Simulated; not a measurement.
# SrBa4O8, a composed functional: a self-consistent calculation at fixed positions

Program: an electronic-structure code (development build), plane waves with its own PAW datasets. The cell is a crystal's, with a point defect. It was generated, and needn't be a real material.

## Input

Lengths are in Å, energies in eV and positions fractional. Keys for the starting density, mixing and convergence are left out.

```yaml
crystal:
  lattice:
    - [0.02515, 6.024445, 0.011001]
    - [6.036967, 0.02515, 0.004784]
    - [3.024859, 3.010542, -7.71382]
  atoms:
    - { symbol: Sr, position: [0.505177, 0.492647, 0.003653] }
    - { symbol: Ba, position: [0.631007, 0.125878, 0.763258] }
    - { symbol: Ba, position: [0.128064, 0.61281, 0.776068] }
    - { symbol: Ba, position: [0.390043, 0.859851, 0.233945] }
    - { symbol: Ba, position: [0.908903, 0.382559, 0.233852] }
    - { symbol: O, position: [0.339663, 0.348658, 0.295692] }
    - { symbol: O, position: [0.641897, 0.636207, 0.709993] }
    - { symbol: O, position: [0.269183, 0.260212, 0.482341] }
    - { symbol: O, position: [0.739673, 0.742542, 0.514059] }
    - { symbol: O, position: [0.237709, 0.228238, 0.006082] }
    - { symbol: O, position: [0.211528, 0.770432, 0.018875] }
    - { symbol: O, position: [0.769299, 0.757368, 0.003592] }
    - { symbol: O, position: [0.761876, 0.241851, 0.997664] }
kpoints:
  mp_grid: { grid: [3, 3, 3], shift: [0.0, 0.0, 0.5] }
magnetization:
  spin_polarized: false
scf:
  occupations: { method: fermi_dirac }
  lower_state_search: "off"
hamiltonian:
  pseudopotentials: { kind: paw }
  xc: { exchange: r2scan, correlation: pbesol }
total_charge: -2
basis:
  ecutwfc: 500
```

## Result

- Free energy: -32007.9321 eV per cell, -2462.1486 eV per atom (its zero depends on the PAW datasets)
- Energy extrapolated to zero smearing: -32007.9292 eV per cell
- Valence electrons: 100
- k-points at the start of the run: 14
- Spin: not polarised

Electrons near each atom are the smooth valence density's integral over a sphere (radii in Å: Sr 1.40, Ba 1.40, O 0.95). The spheres may overlap, only waves up to 11 Å⁻¹ are summed, and the values aren't ionic charges.

| Atom | Electrons |
|---|---|
| Sr 1 | 8.66 |
| Ba 2 | 7.38 |
| Ba 3 | 7.40 |
| Ba 4 | 7.40 |
| Ba 5 | 7.41 |
| O 6 | 5.78 |
| O 7 | 5.69 |
| O 8 | 5.67 |
| O 9 | 5.59 |
| O 10 | 5.66 |
| O 11 | 5.63 |
| O 12 | 5.66 |
| O 13 | 5.68 |

Long-wave Fourier components of the smooth valence density, as its integral over the cell times exp(-iG·r), in electrons:

| h k l | d, Å | Re | Im |
|---|---|---|---|
| 0 0 1 | 7.722 | 21.9 | -1.36 |
| 0 1 0 | 5.625 | -14.3 | -0.39 |
| 0 1 1 | 5.620 | -11.5 | 0.22 |
| 1 0 0 | 5.619 | -11.7 | -0.55 |
| 1 0 1 | 5.605 | -13.0 | -0.78 |
| 1 1 1 | 4.282 | 5.94 | 2.22 |
| 1 -1 0 | 4.247 | 6.26 | 0.08 |
| 1 0 -1 | 3.921 | 9.86 | 1.03 |
| 0 1 -1 | 3.920 | 4.95 | 0.27 |
| 0 1 2 | 3.914 | 8.35 | -0.83 |
| 1 0 2 | 3.906 | 5.63 | 1.37 |
| 0 0 2 | 3.861 | 9.31 | -1.05 |
| 1 1 0 | 3.751 | -7.81 | 0.52 |
| 1 1 2 | 3.739 | -9.36 | -0.27 |

This state isn't known to be the ground state.
